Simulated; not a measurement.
# Se4HgIn2, r2SCAN: a self-consistent calculation at fixed positions

Program: an electronic-structure code (development build), plane waves with its own PAW datasets. The cell is disordered. It was generated, and needn't be a real material.

## Input

Lengths are in Å, energies in eV and positions fractional. Keys for the starting density, mixing and convergence are left out.

```yaml
crystal:
  lattice:
    - [6.346528, 0.563275, -0.916018]
    - [-0.681103, 5.585983, -0.793172]
    - [0.522208, -1.01549, 5.666447]
  atoms:
    - { symbol: Se, position: [0.237025, 0.735428, 0.856291] }
    - { symbol: Se, position: [0.138447, 0.277318, 0.085548] }
    - { symbol: Se, position: [0.708187, 0.126565, 0.15656] }
    - { symbol: Se, position: [0.581512, 0.629333, 0.172883] }
    - { symbol: Hg, position: [0.795673, 0.538519, 0.655077] }
    - { symbol: In, position: [0.455372, 0.133825, 0.677196] }
    - { symbol: In, position: [0.039446, 0.831665, 0.358705] }
kpoints:
  mp_grid: { grid: [3, 4, 4], shift: [0.5, 0.0, 0.0] }
magnetization:
  spin_polarized: false
scf:
  occupations: { method: gaussian, width: 0.1461 }
  lower_state_search: "off"
hamiltonian:
  pseudopotentials: { kind: paw }
  xc: r2scan
basis:
  ecutwfc: 500
```

## Result

- Free energy: -46962.6287 eV per cell, -6708.9470 eV per atom (its zero depends on the PAW datasets)
- Energy extrapolated to zero smearing: -46962.6002 eV per cell
- Valence electrons: 110
- k-points at the start of the run: 26
- Spin: not polarised

Electrons near each atom are the smooth valence density's integral over a sphere (radii in Å: Se 1.40, Hg 1.40, In 1.40). The spheres may overlap, only waves up to 11 Å⁻¹ are summed, and the values aren't ionic charges.

| Atom | Electrons |
|---|---|
| Se 1 | 14.73 |
| Se 2 | 14.69 |
| Se 3 | 14.72 |
| Se 4 | 14.71 |
| Hg 5 | 18.46 |
| In 6 | 11.22 |
| In 7 | 11.23 |

Long-wave Fourier components of the smooth valence density, as the integral over the cell of the density times exp(-iG·r), in electrons:

| h k l | d, Å | Re | Im |
|---|---|---|---|
| 1 0 0 | 6.419 | -0.72 | 6.76 |
| 0 0 1 | 5.461 | 14.0 | -4.78 |
| 0 1 0 | 5.380 | -7.81 | 5.70 |
| 0 1 -1 | 4.654 | 7.40 | 2.07 |
| 1 0 -1 | 4.319 | -12.8 | -10.0 |
| 1 -1 0 | 4.197 | -5.85 | -13.0 |
| 1 1 0 | 4.053 | 1.91 | -7.13 |
| 1 0 1 | 4.016 | 5.72 | -14.2 |
| 1 1 -1 | 3.827 | 2.17 | 7.80 |
| 1 -1 1 | 3.712 | 24.7 | 9.26 |
| 0 1 1 | 3.333 | -5.11 | -15.6 |
| 2 0 0 | 3.209 | -14.4 | -20.7 |
| 1 -1 -1 | 3.043 | -23.1 | 45.0 |
| 1 1 1 | 2.881 | 9.37 | -10.7 |

This state isn't known to be the ground state.
